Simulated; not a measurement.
# CoCl2, r2SCAN: a self-consistent calculation at fixed positions

Program: an electronic-structure code (development build), plane waves with its own PAW datasets. The cell is a known structure type with other elements put in, then strained and with its atoms displaced. It was generated, and needn't be a real material.

## Input

Lengths are in Å, energies in eV and positions fractional. Keys for the starting density, mixing and convergence are left out.

```yaml
crystal:
  lattice:
    - [1.779243, 3.113521, -0.007771]
    - [-1.771341, 3.108959, -0.023922]
    - [0.026728, -0.030279, 6.090748]
  atoms:
    - { symbol: Co, position: [0.038428, 0.004714, 0.99206] }
    - { symbol: Cl, position: [0.366595, 0.327673, 0.246744] }
    - { symbol: Cl, position: [0.662213, 0.670515, 0.765537] }
kpoints:
  mp_grid: { grid: [6, 6, 3], shift: [0.0, 0.5, 0.0] }
magnetization:
  spin_polarized: false
scf:
  occupations: { method: fermi_dirac, width: 0.0119 }
  lower_state_search: "off"
hamiltonian:
  pseudopotentials: { kind: paw }
  xc: r2scan
basis:
  ecutwfc: 500
```

## Result

- Free energy: -7299.6446 eV per cell, -2433.2149 eV per atom (its zero depends on the PAW datasets)
- Energy extrapolated to zero smearing: -7299.6416 eV per cell
- Valence electrons: 31
- k-points at the start of the run: 54
- Spin: not polarised

Electrons near each atom are the smooth valence density's integral over a sphere (radii in Å: Co 1.39, Cl 1.28). The spheres may overlap, only waves up to 11 Å⁻¹ are summed, and the values aren't ionic charges.

| Atom | Electrons |
|---|---|
| Co 1 | 16.08 |
| Cl 2 | 6.14 |
| Cl 3 | 6.18 |

Long-wave Fourier components of the smooth valence density, as its integral over the cell times exp(-iG·r), in electrons:

| h k l | d, Å | Re | Im |
|---|---|---|---|
| 0 0 1 | 6.090 | 16.1 | 0.72 |
| 1 1 0 | 3.111 | 9.19 | -3.15 |
| 1 0 0 | 3.087 | 7.98 | -2.64 |
| 0 1 0 | 3.080 | 9.24 | -0.39 |
| 0 0 2 | 3.045 | 5.55 | 1.82 |
| 1 1 -1 | 2.782 | 5.65 | -3.57 |
| 0 1 -1 | 2.763 | 17.1 | -0.73 |
| 1 1 1 | 2.759 | 16.9 | -3.27 |
| 1 0 1 | 2.757 | 6.69 | -1.64 |
| 1 0 -1 | 2.751 | 16.0 | -3.68 |
| 0 1 1 | 2.735 | 6.45 | 0.42 |
| 1 1 -2 | 2.187 | 10.7 | -3.78 |
| 0 1 -2 | 2.179 | 12.3 | -1.17 |
| 1 0 2 | 2.171 | 11.9 | -1.74 |

This state isn't known to be the ground state.
